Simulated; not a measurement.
# Ca2B4Rh4, HSE06: a self-consistent calculation at fixed positions

Program: an electronic-structure code (development build), plane waves with its own PAW datasets. The cell is strained, with displaced atoms. It was generated, and needn't be a real material.

## Input

Lengths are in Å, energies in eV and positions fractional. Keys for the starting density, mixing and convergence are left out.

```yaml
crystal:
  lattice:
    - [0.016319, 4.723188, 2.863943]
    - [-0.039061, -4.768658, 2.935984]
    - [5.238206, 0.054518, -2.920642]
  atoms:
    - { symbol: Ca, position: [0.980312, 0.971496, 0.985588] }
    - { symbol: Ca, position: [0.742664, 0.248166, 0.490624] }
    - { symbol: B, position: [0.329308, 0.684133, 0.011217] }
    - { symbol: B, position: [0.67441, 0.34159, 0.010673] }
    - { symbol: B, position: [0.428249, 0.550959, 0.503044] }
    - { symbol: B, position: [0.072883, 0.917751, 0.501859] }
    - { symbol: Rh, position: [0.370775, 0.367463, 0.754162] }
    - { symbol: Rh, position: [0.630408, 0.590511, 0.252443] }
    - { symbol: Rh, position: [0.337853, 0.860704, 0.734656] }
    - { symbol: Rh, position: [0.121085, 0.620002, 0.275215] }
kpoints:
  mp_grid: { grid: [2, 2, 2], shift: [0, 0, 0] }
magnetization:
  spin_polarized: false
scf:
  occupations: { method: gaussian, width: 0.2134 }
hamiltonian:
  pseudopotentials: { kind: paw }
  xc: hse06
basis:
  ecutwfc: 420
```

## Result

The hybrid ran on the mesh above. Its free energy and density were then corrected to a 4×4×4 mesh, by adding the change that a PBE run showed between the two meshes.

- Free energy: -29883.7605 eV per cell, -2988.3761 eV per atom (its zero depends on the PAW datasets)
- Valence electrons: 100
- k-points at the start of the run: 8
- Spin: not polarised

Electrons near each atom are the smooth valence density's integral over a sphere (radii in Å: Ca 1.40, B 1.15, Rh 1.40). The spheres may overlap, only waves up to 11 Å⁻¹ are summed, and the values aren't ionic charges.

| Atom | Electrons |
|---|---|
| Ca 1 | 8.41 |
| Ca 2 | 8.45 |
| B 3 | 2.76 |
| B 4 | 3.27 |
| B 5 | 2.95 |
| B 6 | 3.29 |
| Rh 7 | 16.85 |
| Rh 8 | 16.98 |
| Rh 9 | 16.86 |
| Rh 10 | 16.93 |

Long-wave Fourier components of the smooth valence density, as its integral over the cell times exp(-iG·r), in electrons:

| h k l | d, Å | Re | Im |
|---|---|---|---|
| 0 0 1 | 5.226 | -3.57 | 0.12 |
| 1 -1 0 | 4.745 | 0.03 | -6.89 |
| 0 1 -1 | 4.521 | -9.79 | -17.5 |
| 0 1 0 | 4.476 | -16.8 | 13.0 |
| 1 0 -1 | 4.449 | -17.9 | 13.9 |
| 1 0 0 | 4.447 | -11.0 | -14.6 |
| 1 -1 1 | 3.534 | 10.7 | 1.69 |
| 1 -1 -1 | 3.493 | 12.5 | -1.36 |
| 1 1 -1 | 2.900 | 0.12 | -0.68 |
| 0 1 -2 | 2.873 | 20.3 | -12.7 |
| 1 0 -2 | 2.843 | 16.2 | 16.2 |
| 1 0 1 | 2.842 | 20.5 | -14.0 |
| 0 1 1 | 2.838 | 16.3 | 19.4 |
| 1 -2 1 | 2.710 | -3.48 | -6.30 |

This state isn't known to be the ground state.
